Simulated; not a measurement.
# Yb4Pd8Si4, PBE: a self-consistent calculation at fixed positions

Program: an electronic-structure code (development build), plane waves with its own PAW datasets. The cell is strained, with displaced atoms. It was generated, and needn't be a real material.

## Input

Lengths are in Å, energies in eV and positions fractional. Keys for the starting density, mixing and convergence are left out.

```yaml
crystal:
  lattice:
    - [6.961037, 0.005235, -0.051016]
    - [0.005057, 6.837409, 0.00329]
    - [-0.03867, 0.002582, 5.345735]
  atoms:
    - { symbol: Yb, position: [0.023303, 0.262781, 0.639126] }
    - { symbol: Yb, position: [0.474434, 0.731493, 0.14528] }
    - { symbol: Yb, position: [0.512043, 0.265665, 0.851271] }
    - { symbol: Yb, position: [0.987899, 0.773166, 0.353112] }
    - { symbol: Pd, position: [0.168322, 0.073704, 0.045688] }
    - { symbol: Pd, position: [0.315738, 0.947039, 0.633259] }
    - { symbol: Pd, position: [0.697748, 0.448111, 0.413924] }
    - { symbol: Pd, position: [0.831447, 0.574286, 0.916278] }
    - { symbol: Pd, position: [0.795339, 0.961491, 0.924356] }
    - { symbol: Pd, position: [0.670906, 0.047397, 0.398585] }
    - { symbol: Pd, position: [0.322139, 0.552433, 0.61798] }
    - { symbol: Pd, position: [0.17733, 0.410326, 0.107946] }
    - { symbol: Si, position: [0.401093, 0.212312, 0.336262] }
    - { symbol: Si, position: [0.130363, 0.733917, 0.864] }
    - { symbol: Si, position: [0.90662, 0.229478, 0.1593] }
    - { symbol: Si, position: [0.630217, 0.755487, 0.61949] }
kpoints:
  mp_grid: { grid: [3, 3, 4], shift: [0.0, 0.5, 0.0] }
magnetization:
  spin_polarized: false
scf:
  occupations: { method: fermi_dirac }
  lower_state_search: "off"
hamiltonian:
  pseudopotentials: { kind: paw }
  xc: pbe
basis:
  ecutwfc: 420
```

## Result

- Free energy: -113516.1144 eV per cell, -7094.7572 eV per atom (its zero depends on the PAW datasets)
- Energy extrapolated to zero smearing: -113515.8060 eV per cell
- Valence electrons: 256
- k-points at the start of the run: 19
- Spin: not polarised

Electrons near each atom are the smooth valence density's integral over a sphere (radii in Å: Yb 1.40, Pd 1.40, Si 1.40). The spheres may overlap, only waves up to 11 Å⁻¹ are summed, and the values aren't ionic charges.

| Atom | Electrons |
|---|---|
| Yb 1 | 22.28 |
| Yb 2 | 22.20 |
| Yb 3 | 22.29 |
| Yb 4 | 22.21 |
| Pd 5 | 17.98 |
| Pd 6 | 17.68 |
| Pd 7 | 17.55 |
| Pd 8 | 17.58 |
| Pd 9 | 17.61 |
| Pd 10 | 17.79 |
| Pd 11 | 17.62 |
| Pd 12 | 17.85 |
| Si 13 | 3.96 |
| Si 14 | 4.03 |
| Si 15 | 4.23 |
| Si 16 | 3.92 |

Long-wave Fourier components of the smooth valence density, as its integral over the cell times exp(-iG·r), in electrons:

| h k l | d, Å | Re | Im |
|---|---|---|---|
| 1 0 0 | 6.960 | 1.17 | -2.26 |
| 0 1 0 | 6.837 | -0.14 | -4.30 |
| 0 0 1 | 5.345 | 5.64 | 4.51 |
| 1 1 0 | 4.881 | -2.98 | -1.11 |
| 1 -1 0 | 4.874 | 6.88 | 4.53 |
| 1 0 -1 | 4.270 | -12.5 | 0.26 |
| 0 1 1 | 4.213 | 33.7 | -2.10 |
| 1 0 1 | 4.210 | 4.50 | -7.04 |
| 0 1 -1 | 4.209 | -29.1 | -1.50 |
| 1 1 -1 | 3.622 | -22.0 | 0.21 |
| 1 -1 -1 | 3.621 | 18.0 | 4.70 |
| 1 1 1 | 3.588 | -14.9 | -1.41 |
| 1 -1 1 | 3.582 | 28.8 | -0.56 |
| 2 0 0 | 3.480 | 3.70 | -2.00 |

This state isn't known to be the ground state.
